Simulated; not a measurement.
# MnMg7S8, PBE: a self-consistent calculation at fixed positions

Program: an electronic-structure code (development build), plane waves with its own PAW datasets. The cell is a crystal's, with a point defect. It was generated, and needn't be a real material.

## Input

Lengths are in Å, energies in eV and positions fractional. Keys for the starting density, mixing and convergence are left out.

```yaml
crystal:
  lattice:
    - [0.0, 5.15740774, 5.15740774]
    - [5.15740774, 0.0, 5.15740774]
    - [5.15740774, 5.15740774, 0.0]
  atoms:
    - { symbol: Mn, position: [0.0, 0.0, 0.0], spin: 4.0 }
    - { symbol: Mg, position: [0.0, 0.0, 0.5] }
    - { symbol: Mg, position: [0.0, 0.5, 0.0] }
    - { symbol: Mg, position: [0.0, 0.5, 0.5] }
    - { symbol: Mg, position: [0.5, 0.0, 0.0] }
    - { symbol: Mg, position: [0.5, 0.0, 0.5] }
    - { symbol: Mg, position: [0.5, 0.5, 0.0] }
    - { symbol: Mg, position: [0.5, 0.5, 0.5] }
    - { symbol: S, position: [0.25, 0.25, 0.25] }
    - { symbol: S, position: [0.260290383, 0.260290383, 0.739709617] }
    - { symbol: S, position: [0.260290383, 0.739709617, 0.260290383] }
    - { symbol: S, position: [0.260290383, 0.739709617, 0.739709617] }
    - { symbol: S, position: [0.739709617, 0.260290383, 0.260290383] }
    - { symbol: S, position: [0.739709617, 0.260290383, 0.739709617] }
    - { symbol: S, position: [0.739709617, 0.739709617, 0.260290383] }
    - { symbol: S, position: [0.75, 0.75, 0.75] }
kpoints:
  mp_grid: { grid: [3, 3, 3], shift: [0.0, 0.0, 0.0] }
magnetization:
  spin_polarized: true
scf:
  occupations: { method: fermi_dirac }
hamiltonian:
  pseudopotentials: { kind: paw }
  xc: pbe
basis:
  ecutwfc: 420
total_charge: 1
```

## Result

- Free energy: -24609.9798 eV per cell, -1538.1237 eV per atom (its zero depends on the PAW datasets)
- Energy extrapolated to zero smearing: -24609.9310 eV per cell
- Valence electrons: 132
- k-points at the start of the run: 4
- Spin: collinear
- Total spin moment of the cell: about 4.1 μB

Electrons near each atom are the smooth valence density's integral over a sphere (radii in Å: Mn 1.40, Mg 1.40, S 1.32). The spheres may overlap, only waves up to 11 Å⁻¹ are summed, and the values aren't ionic charges. The spin moments are the program's own, from other spheres that don't overlap.

| Atom | Electrons | Spin moment, μB |
|---|---|---|
| Mn 1 | 13.71 | 4.08 |
| Mg 2 | 8.98 | 0.00 |
| Mg 3 | 8.98 | 0.00 |
| Mg 4 | 8.98 | 0.00 |
| Mg 5 | 8.98 | 0.00 |
| Mg 6 | 8.98 | 0.00 |
| Mg 7 | 8.98 | 0.00 |
| Mg 8 | 9.23 | 0.01 |
| S 9 | 5.47 | -0.02 |
| S 10 | 5.43 | -0.03 |
| S 11 | 5.43 | -0.03 |
| S 12 | 5.43 | -0.03 |
| S 13 | 5.43 | -0.03 |
| S 14 | 5.43 | -0.03 |
| S 15 | 5.43 | -0.03 |
| S 16 | 5.47 | -0.02 |

Long-wave Fourier components of the smooth valence density, as its integral over the cell times exp(-iG·r), in electrons:

| h k l | d, Å | Re | Im |
|---|---|---|---|
| 0 0 1 | 5.955 | 2.54 | 0.00 |
| 0 1 0 | 5.955 | 2.54 | 0.00 |
| 1 0 0 | 5.955 | 2.54 | 0.00 |
| 1 1 1 | 5.955 | 2.54 | 0.00 |
| 0 1 1 | 5.157 | 4.29 | 0.00 |
| 1 0 1 | 5.157 | 4.29 | 0.00 |
| 1 1 0 | 5.157 | 4.29 | 0.00 |
| 0 1 -1 | 3.647 | 3.86 | 0.00 |
| 1 0 -1 | 3.647 | 3.86 | 0.00 |
| 1 1 2 | 3.647 | 3.86 | 0.00 |
| 1 2 1 | 3.647 | 3.86 | 0.00 |
| 1 -1 0 | 3.647 | 3.86 | 0.00 |
| 2 1 1 | 3.647 | 3.86 | 0.00 |
| 0 1 2 | 3.110 | 3.66 | 0.00 |

This state isn't known to be the ground state.
